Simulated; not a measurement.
# LaNb, PBE: a self-consistent calculation at fixed positions

Program: an electronic-structure code (development build), plane waves with its own PAW datasets. The cell is a known structure type with other elements put in, at an estimated volume. It was generated, and needn't be a real material.

## Input

Lengths are in Å, energies in eV and positions fractional. Keys for the starting density, mixing and convergence are left out.

```yaml
crystal:
  lattice:
    - [3.587677, 0.0, 0.0]
    - [0.0, 3.587677, 0.0]
    - [0.0, 0.0, 3.745243]
  atoms:
    - { symbol: La, position: [0.0, 0.0, 0.0] }
    - { symbol: Nb, position: [0.5, 0.5, 0.5] }
kpoints:
  mp_grid: { grid: [5, 5, 5], shift: [0.0, 0.0, 0.5] }
magnetization:
  spin_polarized: false
scf:
  occupations: { method: fermi_dirac, width: 0.0177 }
  lower_state_search: "off"
hamiltonian:
  pseudopotentials: { kind: paw }
  xc: pbe
basis:
  ecutwfc: 420
```

## Result

- Free energy: -10801.0486 eV per cell, -5400.5243 eV per atom (its zero depends on the PAW datasets)
- Energy extrapolated to zero smearing: -10801.0467 eV per cell
- Valence electrons: 24
- k-points at the start of the run: 18
- Spin: not polarised

Electrons near each atom are the smooth valence density's integral over a sphere (radii in Å: La 1.40, Nb 1.40). The spheres may overlap, only waves up to 11 Å⁻¹ are summed, and the values aren't ionic charges.

| Atom | Electrons |
|---|---|
| La 1 | 8.50 |
| Nb 2 | 11.30 |

Long-wave Fourier components of the smooth valence density, as its integral over the cell times exp(-iG·r), in electrons:

| h k l | d, Å | Re | Im |
|---|---|---|---|
| 0 0 1 | 3.745 | -2.80 | 0.00 |
| 0 1 0 | 3.588 | -2.79 | 0.00 |
| 1 0 0 | 3.588 | -2.79 | 0.00 |
| 0 1 1 | 2.591 | 8.61 | 0.00 |
| 0 1 -1 | 2.591 | 8.61 | 0.00 |
| 1 0 1 | 2.591 | 8.61 | 0.00 |
| 1 0 -1 | 2.591 | 8.61 | 0.00 |
| 1 1 0 | 2.537 | 8.31 | 0.00 |
| 1 -1 0 | 2.537 | 8.31 | 0.00 |
| 1 1 1 | 2.100 | -2.38 | 0.00 |
| 1 1 -1 | 2.100 | -2.38 | 0.00 |
| 1 -1 1 | 2.100 | -2.38 | 0.00 |
| 1 -1 -1 | 2.100 | -2.38 | 0.00 |
| 0 0 2 | 1.873 | 4.26 | 0.00 |

This state isn't known to be the ground state.
